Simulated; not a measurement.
# Cs2Au2, r2SCAN: a self-consistent calculation at fixed positions

Program: an electronic-structure code (development build), plane waves with its own PAW datasets. The cell is strained, with displaced atoms. It was generated, and needn't be a real material.

## Input

Lengths are in Å, energies in eV and positions fractional. Keys for the starting density, mixing and convergence are left out.

```yaml
crystal:
  lattice:
    - [4.14984, 0.063429, -4.210675]
    - [0.040933, 4.24073, -0.022495]
    - [4.205381, 0.018438, 4.266216]
  atoms:
    - { symbol: Cs, position: [0.98946, 0.538551, 0.475243] }
    - { symbol: Cs, position: [0.43382, 0.527138, 0.022999] }
    - { symbol: Au, position: [0.060192, 0.007588, 0.937653] }
    - { symbol: Au, position: [0.470234, 0.926599, 0.499418] }
kpoints:
  mp_grid: { grid: [3, 4, 3], shift: [0.5, 0.0, 0.5] }
magnetization:
  spin_polarized: false
scf:
  occupations: { method: fermi_dirac }
  lower_state_search: "off"
hamiltonian:
  pseudopotentials: { kind: paw }
  xc: r2scan
basis:
  ecutwfc: 500
```

## Result

- Free energy: -37699.7206 eV per cell, -9424.9302 eV per atom (its zero depends on the PAW datasets)
- Energy extrapolated to zero smearing: -37699.7206 eV per cell
- Valence electrons: 56
- k-points at the start of the run: 19
- Spin: not polarised

Electrons near each atom are the smooth valence density's integral over a sphere (radii in Å: Cs 1.40, Au 1.40). The spheres may overlap, only waves up to 11 Å⁻¹ are summed, and the values aren't ionic charges.

| Atom | Electrons |
|---|---|
| Cs 1 | 6.69 |
| Cs 2 | 6.72 |
| Au 3 | 17.85 |
| Au 4 | 17.82 |

Long-wave Fourier components of the smooth valence density, as its integral over the cell times exp(-iG·r), in electrons:

| h k l | d, Å | Re | Im |
|---|---|---|---|
| 0 0 1 | 5.990 | -1.26 | 4.40 |
| 1 0 0 | 5.910 | -0.38 | -11.5 |
| 0 1 0 | 4.240 | 18.6 | 7.95 |
| 1 0 -1 | 4.238 | 16.3 | -9.85 |
| 1 0 1 | 4.177 | 19.9 | 0.64 |
| 1 1 0 | 3.481 | 1.46 | -11.9 |
| 0 1 1 | 3.471 | 0.84 | -0.64 |
| 0 1 -1 | 3.450 | -0.18 | -12.8 |
| 1 -1 0 | 3.411 | -0.66 | 0.24 |
| 1 1 -1 | 3.014 | 23.2 | -1.36 |
| 1 1 1 | 3.005 | 27.2 | 7.03 |
| 0 0 2 | 2.995 | 25.8 | 8.50 |
| 1 -1 -1 | 2.981 | 25.2 | -8.61 |
| 2 0 0 | 2.955 | 24.1 | -1.23 |

This state isn't known to be the ground state.
